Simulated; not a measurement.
# Er4Ge4Ti4, PBE: a self-consistent calculation at fixed positions

Program: an electronic-structure code (development build), plane waves with its own PAW datasets. The cell matches entry 1526900 of the Crystallography Open Database, at 0.987 times its volume per atom.

## Input

Lengths are in Å, energies in eV and positions fractional. Keys for the starting density, mixing and convergence are left out.

```yaml
crystal:
  lattice:
    - [3.98328811, 0.0, 0.0]
    - [0.0, 7.96657622, 0.0]
    - [0.0, 0.0, 7.48870111]
  atoms:
    - { symbol: Er, position: [0.25, 0.125, 0.657], spin: 3.0 }
    - { symbol: Er, position: [0.25, 0.625, 0.657], spin: -3.0 }
    - { symbol: Er, position: [0.75, 0.375, 0.343], spin: 3.0 }
    - { symbol: Er, position: [0.75, 0.875, 0.343], spin: -3.0 }
    - { symbol: Ge, position: [0.25, 0.125, 0.254] }
    - { symbol: Ge, position: [0.25, 0.625, 0.254] }
    - { symbol: Ge, position: [0.75, 0.375, 0.746] }
    - { symbol: Ge, position: [0.75, 0.875, 0.746] }
    - { symbol: Ti, position: [0.75, 0.125, 0.0], spin: 1.0 }
    - { symbol: Ti, position: [0.75, 0.625, 0.0], spin: -1.0 }
    - { symbol: Ti, position: [0.25, 0.375, 0.0], spin: 1.0 }
    - { symbol: Ti, position: [0.25, 0.875, 0.0], spin: -1.0 }
kpoints:
  mp_grid: { grid: [5, 3, 3], shift: [0.5, 0.5, 0.5] }
magnetization:
  spin_polarized: true
scf:
  occupations: { method: gaussian, width: 0.0524 }
hamiltonian:
  pseudopotentials: { kind: paw }
  xc: pbe
basis:
  ecutwfc: 420
```

## Result

- Free energy: -75534.6727 eV per cell, -6294.5561 eV per atom (its zero depends on the PAW datasets)
- Energy extrapolated to zero smearing: -75534.6616 eV per cell
- Valence electrons: 192
- k-points at the start of the run: 15
- Spin: collinear
- Total spin moment of the cell: about 0.0 μB

Electrons near each atom are the smooth valence density's integral over a sphere (radii in Å: Er 1.40, Ge 1.40, Ti 1.40). The spheres may overlap, only waves up to 11 Å⁻¹ are summed, and the values aren't ionic charges. The spin moments are the program's own, from other spheres that don't overlap.

| Atom | Electrons | Spin moment, μB |
|---|---|---|
| Er 1 | 19.98 | 2.66 |
| Er 2 | 19.97 | -2.66 |
| Er 3 | 19.98 | 2.66 |
| Er 4 | 19.97 | -2.66 |
| Ge 5 | 13.24 | -0.01 |
| Ge 6 | 13.24 | 0.01 |
| Ge 7 | 13.24 | -0.01 |
| Ge 8 | 13.24 | 0.01 |
| Ti 9 | 10.94 | 0.15 |
| Ti 10 | 10.94 | -0.15 |
| Ti 11 | 10.94 | 0.15 |
| Ti 12 | 10.94 | -0.15 |

Long-wave Fourier components of the smooth valence density, as its integral over the cell times exp(-iG·r), in electrons:

| h k l | d, Å | Re | Im |
|---|---|---|---|
| 0 0 1 | 7.489 | -2.13 | 0.00 |
| 0 0 2 | 3.744 | -35.4 | 0.00 |
| 0 2 1 | 3.517 | 10.7 | 0.00 |
| 0 2 -1 | 3.517 | -10.7 | 0.00 |
| 1 0 1 | 3.517 | 10.7 | 0.00 |
| 1 0 -1 | 3.517 | -10.7 | 0.00 |
| 1 2 0 | 2.817 | -65.4 | 0.00 |
| 1 -2 0 | 2.817 | 65.4 | 0.00 |
| 0 2 2 | 2.728 | -47.7 | 0.00 |
| 0 2 -2 | 2.728 | 47.7 | 0.00 |
| 1 0 2 | 2.728 | -47.7 | 0.00 |
| 1 0 -2 | 2.728 | 47.7 | 0.00 |
| 1 2 1 | 2.636 | 56.0 | 0.00 |
| 1 2 -1 | 2.636 | 56.0 | 0.00 |

This state isn't known to be the ground state. An open f shell has many self-consistent states, and a run often ends in a higher one.
